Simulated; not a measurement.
# Cr2F6, LDA: a self-consistent calculation at fixed positions

Program: an electronic-structure code (development build), plane waves with its own PAW datasets. The cell is a crystal's, with a point defect. It was generated, and needn't be a real material.

## Input

Lengths are in Å, energies in eV and positions fractional. Keys for the starting density, mixing and convergence are left out.

```yaml
crystal:
  lattice:
    - [3.176409, 1.814888, 2.12466]
    - [-3.377307, 2.07605, 2.201846]
    - [0.125724, -3.951649, 2.217237]
  atoms:
    - { symbol: Cr, position: [0.493866, 0.515065, 0.49235], spin: 3.0 }
    - { symbol: F, position: [0.261222, 0.832365, 0.274743] }
    - { symbol: F, position: [0.208472, 0.251252, 0.870406] }
    - { symbol: F, position: [0.910544, 0.260679, 0.225199] }
    - { symbol: F, position: [0.760907, 0.1201, 0.71652] }
    - { symbol: F, position: [0.145366, 0.737939, 0.720633] }
    - { symbol: F, position: [0.746464, 0.723387, 0.149168] }
    - { symbol: Cr, position: [0.952154, 0.966177, 0.984336], spin: 3.0 }
kpoints:
  mp_grid: { grid: [4, 4, 4], shift: [0.5, 0.5, 0.0] }
magnetization:
  spin_polarized: true
scf:
  occupations: { method: fermi_dirac }
hamiltonian:
  pseudopotentials: { kind: paw }
  xc: lda
basis:
  ecutwfc: 420
```

## Result

- Free energy: -11404.9311 eV per cell, -1425.6164 eV per atom (its zero depends on the PAW datasets)
- Energy extrapolated to zero smearing: -11404.8413 eV per cell
- Valence electrons: 70
- k-points at the start of the run: 32
- Spin: collinear
- Total spin moment of the cell: about 6.0 μB

Electrons near each atom are the smooth valence density's integral over a sphere (radii in Å: Cr 1.40, F 0.96). The spheres may overlap, only waves up to 11 Å⁻¹ are summed, and the values aren't ionic charges. The spin moments are the program's own, from other spheres that don't overlap.

| Atom | Electrons | Spin moment, μB |
|---|---|---|
| Cr 1 | 12.63 | 3.32 |
| F 2 | 6.70 | 0.00 |
| F 3 | 6.76 | 0.01 |
| F 4 | 6.83 | 0.02 |
| F 5 | 6.77 | 0.05 |
| F 6 | 6.74 | 0.02 |
| F 7 | 6.79 | 0.05 |
| Cr 8 | 17.32 | 1.27 |

Long-wave Fourier components of the smooth valence density, as its integral over the cell times exp(-iG·r), in electrons:

| h k l | d, Å | Re | Im |
|---|---|---|---|
| 0 0 1 | 4.418 | 5.48 | 0.00 |
| 0 1 0 | 4.414 | 5.49 | 4.48 |
| 1 0 0 | 4.164 | 9.86 | 1.20 |
| 0 1 -1 | 3.486 | 11.5 | -4.87 |
| 1 -1 0 | 3.269 | 13.5 | 6.25 |
| 1 0 -1 | 3.252 | 15.3 | 1.76 |
| 0 1 1 | 2.853 | 21.4 | 1.75 |
| 1 0 1 | 2.848 | 22.5 | 5.31 |
| 1 1 0 | 2.835 | 21.0 | 1.08 |
| 1 -1 1 | 2.683 | 7.09 | 0.89 |
| 1 1 -1 | 2.663 | 4.82 | 0.15 |
| 1 -1 -1 | 2.576 | 8.45 | 0.62 |
| 0 0 2 | 2.209 | -3.39 | -1.03 |
| 0 2 0 | 2.207 | -5.20 | -0.49 |

This state isn't known to be the ground state.
